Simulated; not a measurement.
# V2Rb2Br6, PBE: a self-consistent calculation at fixed positions

Program: an electronic-structure code (development build), plane waves with its own PAW datasets. The cell is a slab in vacuum. It was generated, and needn't be a real material.

## Input

Lengths are in Å, energies in eV and positions fractional. Keys for the starting density, mixing and convergence are left out.

```yaml
crystal:
  lattice:
    - [7.47965, 0.0, 0.0]
    - [-0.071407, 6.337685, 0.0]
    - [0.0, 0.0, 21.18668145]
  atoms:
    - { symbol: V, position: [0.762031, 0.007748, 0.50008957] }
    - { symbol: V, position: [0.764425, 0.509141, 0.49857307] }
    - { symbol: Rb, position: [0.262851, 0.758581, 0.59880456] }
    - { symbol: Rb, position: [0.251959, 0.259874, 0.40276675] }
    - { symbol: Br, position: [0.007172, 0.258404, 0.55039263] }
    - { symbol: Br, position: [0.011449, 0.761413, 0.45301582] }
    - { symbol: Br, position: [0.761075, 0.254915, 0.40119544] }
    - { symbol: Br, position: [0.507434, 0.745548, 0.45212752] }
    - { symbol: Br, position: [0.495703, 0.255794, 0.54823321] }
    - { symbol: Br, position: [0.749614, 0.754942, 0.59781564] }
kpoints:
  mp_grid: { grid: [3, 3, 1], shift: [0.5, 0.5, 0.0] }
magnetization:
  spin_polarized: false
scf:
  occupations: { method: fermi_dirac }
  lower_state_search: "off"
hamiltonian:
  pseudopotentials: { kind: paw }
  xc: pbe
efield:
  axis: 3
  dipole_correction: true
  amplitude: -0.167
basis:
  ecutwfc: 420
```

## Result

- Free energy: -29068.1041 eV per cell, -2906.8104 eV per atom (its zero depends on the PAW datasets)
- Energy extrapolated to zero smearing: -29067.7962 eV per cell
- Valence electrons: 86
- k-points at the start of the run: 5
- Spin: not polarised

Electrons near each atom are the smooth valence density's integral over a sphere (radii in Å: V 1.40, Rb 1.40, Br 1.40). The spheres may overlap, only waves up to 11 Å⁻¹ are summed, and the values aren't ionic charges.

| Atom | Electrons |
|---|---|
| V 1 | 11.89 |
| V 2 | 11.90 |
| Rb 3 | 7.43 |
| Rb 4 | 7.42 |
| Br 5 | 6.11 |
| Br 6 | 6.12 |
| Br 7 | 6.11 |
| Br 8 | 6.10 |
| Br 9 | 6.09 |
| Br 10 | 6.11 |

Long-wave Fourier components of the smooth valence density, as the integral over the cell of the density times exp(-iG·r), in electrons:

| h k l | d, Å | Re | Im |
|---|---|---|---|
| 0 0 1 | 21.187 | -77.7 | 0.14 |
| 0 0 2 | 10.593 | 56.3 | -0.15 |
| 1 0 0 | 7.479 | 1.65 | 20.5 |
| 0 0 3 | 7.062 | -30.9 | -0.02 |
| 1 0 1 | 7.053 | -1.41 | -21.1 |
| 1 0 -1 | 7.053 | -1.91 | -20.2 |
| 0 1 0 | 6.338 | -0.32 | 0.09 |
| 1 0 2 | 6.110 | 1.32 | 21.8 |
| 1 0 -2 | 6.110 | 2.09 | 20.4 |
| 0 1 1 | 6.072 | -7.49 | 0.44 |
| 0 1 -1 | 6.072 | 8.07 | -0.66 |
| 0 1 2 | 5.439 | 10.2 | -0.69 |
| 0 1 -2 | 5.439 | -10.6 | 1.01 |
| 0 0 4 | 5.297 | 10.5 | 0.30 |

This state isn't known to be the ground state.
